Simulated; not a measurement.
# H3, r2SCAN: a self-consistent calculation at fixed positions

Program: an electronic-structure code (development build), plane waves with its own PAW datasets. The cell is a known structure type with other elements put in, at an estimated volume, with no exact symmetry. It was generated, and needn't be a real material.

## Input

Lengths are in Å, energies in eV and positions fractional. Keys for the starting density, mixing and convergence are left out.

```yaml
crystal:
  lattice:
    - [2.60164314, -0.04521329, 0.02198776]
    - [-1.33997693, 2.4001027, 0.02224967]
    - [0.02924555, 0.05105532, 3.6220781]
  atoms:
    - { symbol: H, position: [0.232032, 0.009935, 0.309841] }
    - { symbol: H, position: [0.977203, 0.217359, 0.67923] }
    - { symbol: H, position: [0.714061, 0.733784, 0.008089] }
kpoints:
  mp_grid: { grid: [8, 7, 5], shift: [0.5, 0.0, 0.0] }
magnetization:
  spin_polarized: false
scf:
  occupations: { method: fermi_dirac }
  lower_state_search: "off"
hamiltonian:
  pseudopotentials: { kind: paw }
  xc: r2scan
basis:
  ecutwfc: 500
```

## Result

- Free energy: -43.1526 eV per cell, -14.3842 eV per atom (its zero depends on the PAW datasets)
- Energy extrapolated to zero smearing: -43.1397 eV per cell
- Valence electrons: 3
- k-points at the start of the run: 140
- Spin: not polarised

Electrons near each atom are the smooth valence density's integral over a sphere (radii in Å: H 0.66). The spheres may overlap, only waves up to 11 Å⁻¹ are summed, and the values aren't ionic charges.

| Atom | Electrons |
|---|---|
| H 1 | 0.43 |
| H 2 | 0.44 |
| H 3 | 0.44 |

Long-wave Fourier components of the smooth valence density, as its integral over the cell times exp(-iG·r), in electrons:

| h k l | d, Å | Re | Im |
|---|---|---|---|
| 0 0 1 | 3.621 | 0.13 | -0.04 |
| 0 1 0 | 2.376 | 0.55 | -0.01 |
| 1 -1 0 | 2.315 | 0.59 | 0.07 |
| 1 0 0 | 2.249 | 0.43 | 0.07 |
| 0 1 1 | 2.013 | 0.13 | 0.26 |
| 0 1 -1 | 1.961 | -0.40 | 0.62 |
| 1 -1 1 | 1.951 | -0.30 | -0.03 |
| 1 -1 -1 | 1.949 | 0.77 | 0.06 |
| 1 0 1 | 1.935 | -0.46 | 0.58 |
| 1 0 -1 | 1.887 | 0.10 | 0.17 |
| 0 0 2 | 1.810 | -0.09 | -0.05 |
| 0 1 2 | 1.460 | -0.23 | 0.32 |
| 1 0 2 | 1.430 | -0.01 | 0.12 |
| 1 -1 2 | 1.427 | 0.31 | 0.02 |

This state isn't known to be the ground state.
